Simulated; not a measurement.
# Te2I2Bi2, PBE: a self-consistent calculation at fixed positions

Program: an electronic-structure code (development build), plane waves with its own PAW datasets. The cell is strained, with displaced atoms. It was generated, and needn't be a real material.

## Input

Lengths are in Å, energies in eV and positions fractional. Keys for the starting density, mixing and convergence are left out.

```yaml
crystal:
  lattice:
    - [6.72373, 3.931707, 0.068047]
    - [-2.226007, 3.905316, -0.014687]
    - [4.539927, 0.024084, 6.883051]
  atoms:
    - { symbol: Te, position: [0.084909, 0.23178, 0.440498] }
    - { symbol: Te, position: [0.615798, 0.674302, 0.414249] }
    - { symbol: I, position: [0.299327, 0.318689, 0.729549] }
    - { symbol: I, position: [0.811809, 0.885055, 0.702559] }
    - { symbol: Bi, position: [0.979094, 0.922596, 0.04255] }
    - { symbol: Bi, position: [0.499455, 0.494346, 0.953001] }
kpoints:
  mp_grid: { grid: [3, 4, 3], shift: [0.0, 0.0, 0.5] }
magnetization:
  spin_polarized: false
scf:
  occupations: { method: gaussian, width: 0.0747 }
  lower_state_search: "off"
hamiltonian:
  pseudopotentials: { kind: paw }
  xc: pbe
basis:
  ecutwfc: 420
```

## Result

- Free energy: -53776.3300 eV per cell, -8962.7217 eV per atom (its zero depends on the PAW datasets)
- Energy extrapolated to zero smearing: -53776.3276 eV per cell
- Valence electrons: 96
- k-points at the start of the run: 19
- Spin: not polarised

Electrons near each atom are the smooth valence density's integral over a sphere (radii in Å: Te 1.40, I 1.40, Bi 1.40). The spheres may overlap, only waves up to 11 Å⁻¹ are summed, and the values aren't ionic charges.

| Atom | Electrons |
|---|---|
| Te 1 | 13.97 |
| Te 2 | 13.93 |
| I 3 | 15.01 |
| I 4 | 14.96 |
| Bi 5 | 12.57 |
| Bi 6 | 12.68 |

Long-wave Fourier components of the smooth valence density, as its integral over the cell times exp(-iG·r), in electrons:

| h k l | d, Å | Re | Im |
|---|---|---|---|
| 0 0 1 | 6.841 | -7.07 | 17.1 |
| 1 0 1 | 6.820 | 0.19 | -7.30 |
| 1 0 0 | 6.717 | 2.56 | 3.46 |
| 0 1 -1 | 4.279 | -5.75 | 4.65 |
| 0 1 0 | 4.262 | -1.11 | 0.09 |
| 1 0 2 | 3.966 | 4.52 | -10.8 |
| 1 1 0 | 3.912 | -2.49 | 4.38 |
| 1 0 -1 | 3.905 | -5.58 | 2.22 |
| 2 0 1 | 3.894 | -7.59 | -2.34 |
| 1 -1 1 | 3.874 | -3.88 | -2.44 |
| 0 0 2 | 3.420 | 7.49 | 7.80 |
| 2 0 2 | 3.410 | 56.6 | -10.4 |
| 1 1 1 | 3.400 | -1.18 | 10.6 |
| 1 -1 2 | 3.393 | -2.52 | 4.67 |

This state isn't known to be the ground state.
